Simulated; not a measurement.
# Ge16La16B, a composed functional: a self-consistent calculation at fixed positions

Program: an electronic-structure code (development build), plane waves with its own PAW datasets. The cell is a crystal's, with a point defect. It was generated, and needn't be a real material.

## Input

Lengths are in Å, energies in eV and positions fractional. Keys for the starting density, mixing and convergence are left out.

```yaml
crystal:
  lattice:
    - [4.592723, 0.137631, 6.823761]
    - [4.618429, -13.703228, -0.298268]
    - [4.647734, -0.136439, -6.860944]
  atoms:
    - { symbol: Ge, position: [0.501418, 0.10203, 0.924628] }
    - { symbol: Ge, position: [0.486777, 0.594745, 0.918079] }
    - { symbol: Ge, position: [0.94296, 0.124353, 0.435218] }
    - { symbol: Ge, position: [0.987625, 0.598363, 0.429319] }
    - { symbol: Ge, position: [0.326811, 0.400565, 0.254758] }
    - { symbol: Ge, position: [0.360946, 0.897519, 0.286739] }
    - { symbol: Ge, position: [0.791733, 0.399989, 0.718848] }
    - { symbol: Ge, position: [0.830057, 0.909225, 0.774155] }
    - { symbol: Ge, position: [0.040618, 0.432733, 0.597557] }
    - { symbol: Ge, position: [0.051959, 0.904547, 0.589544] }
    - { symbol: Ge, position: [0.522725, 0.403482, 0.072766] }
    - { symbol: Ge, position: [0.53133, 0.910791, 0.096228] }
    - { symbol: Ge, position: [0.162559, 0.096568, 0.224] }
    - { symbol: Ge, position: [0.168781, 0.587965, 0.25522] }
    - { symbol: Ge, position: [0.708812, 0.091971, 0.760107] }
    - { symbol: Ge, position: [0.673911, 0.594499, 0.733746] }
    - { symbol: La, position: [0.422326, 0.449194, 0.639224] }
    - { symbol: La, position: [0.385451, 0.954171, 0.595941] }
    - { symbol: La, position: [0.852484, 0.458628, 0.129444] }
    - { symbol: La, position: [0.902323, 0.939308, 0.150812] }
    - { symbol: La, position: [0.099736, 0.046991, 0.818898] }
    - { symbol: La, position: [0.122998, 0.537969, 0.892406] }
    - { symbol: La, position: [0.628154, 0.026074, 0.407928] }
    - { symbol: La, position: [0.635519, 0.538665, 0.346025] }
    - { symbol: La, position: [0.252463, 0.255379, 0.984739] }
    - { symbol: La, position: [0.237856, 0.769588, 0.994658] }
    - { symbol: La, position: [0.752896, 0.282967, 0.51901] }
    - { symbol: La, position: [0.723593, 0.783376, 0.479303] }
    - { symbol: La, position: [0.258385, 0.219456, 0.513153] }
    - { symbol: La, position: [0.269111, 0.707163, 0.527359] }
    - { symbol: La, position: [0.779481, 0.210731, 0.992736] }
    - { symbol: La, position: [0.736044, 0.702136, 0.035686] }
    - { symbol: B, position: [0.030197, 0.779286, 0.170643] }
kpoints:
  mp_grid: { grid: [3, 2, 3], shift: [0.0, 0.5, 0.5] }
magnetization:
  spin_polarized: false
scf:
  occupations: { method: cold, width: 0.0572 }
  lower_state_search: "off"
hamiltonian:
  pseudopotentials: { kind: paw }
  xc: { exchange: { b88: 0.55, rpw86: 0.45 }, correlation: lyp }
basis:
  ecutwfc: 420
```

## Result

- Free energy: -169742.9847 eV per cell, -5143.7268 eV per atom (its zero depends on the PAW datasets)
- Energy extrapolated to zero smearing: -169742.9844 eV per cell
- Valence electrons: 403
- k-points at the start of the run: 9
- Spin: not polarised

Electrons near each atom are the smooth valence density's integral over a sphere (radii in Å: Ge 1.40, La 1.40, B 1.15). The spheres may overlap, only waves up to 11 Å⁻¹ are summed, and the values aren't ionic charges.

| Atom | Electrons |
|---|---|
| Ge 1 | 13.07 |
| Ge 2 | 13.25 |
| Ge 3 | 13.04 |
| Ge 4 | 13.24 |
| Ge 5 | 13.05 |
| Ge 6 | 13.16 |
| Ge 7 | 13.24 |
| Ge 8 | 13.06 |
| Ge 9 | 13.15 |
| Ge 10 | 13.02 |
| Ge 11 | 13.10 |
| Ge 12 | 13.08 |
| Ge 13 | 13.02 |
| Ge 14 | 13.08 |
| Ge 15 | 13.20 |
| Ge 16 | 13.07 |
| La 17 | 8.34 |
| La 18 | 8.37 |
| La 19 | 8.35 |
| La 20 | 8.38 |
| La 21 | 8.33 |
| La 22 | 8.29 |
| La 23 | 8.39 |
| La 24 | 8.37 |
| La 25 | 8.22 |
| La 26 | 8.24 |
| La 27 | 8.37 |
| La 28 | 8.27 |
| La 29 | 8.24 |
| La 30 | 8.31 |
| La 31 | 8.29 |
| La 32 | 8.35 |
| B 33 | 2.65 |

Long-wave Fourier components of the smooth valence density, as its integral over the cell times exp(-iG·r), in electrons:

| h k l | d, Å | Re | Im |
|---|---|---|---|
| 0 1 0 | 13.695 | -2.74 | 2.05 |
| 0 1 1 | 7.443 | 9.27 | -0.19 |
| 1 0 0 | 7.392 | -1.65 | 9.02 |
| 0 0 1 | 7.357 | -5.16 | 1.87 |
| 1 1 0 | 7.305 | 8.75 | 1.60 |
| 0 2 0 | 6.848 | 66.6 | -4.36 |
| 1 0 -1 | 6.838 | -0.47 | 0.34 |
| 1 -1 -1 | 6.219 | 13.0 | -3.42 |
| 1 1 -1 | 6.021 | 2.14 | -7.24 |
| 0 2 1 | 5.945 | 1.49 | -1.55 |
| 1 -1 0 | 5.921 | -0.63 | 2.74 |
| 0 1 -1 | 5.816 | -9.08 | -2.72 |
| 1 2 0 | 5.789 | -0.68 | -5.72 |
| 1 -2 -1 | 4.939 | -56.1 | -10.2 |

This state isn't known to be the ground state.
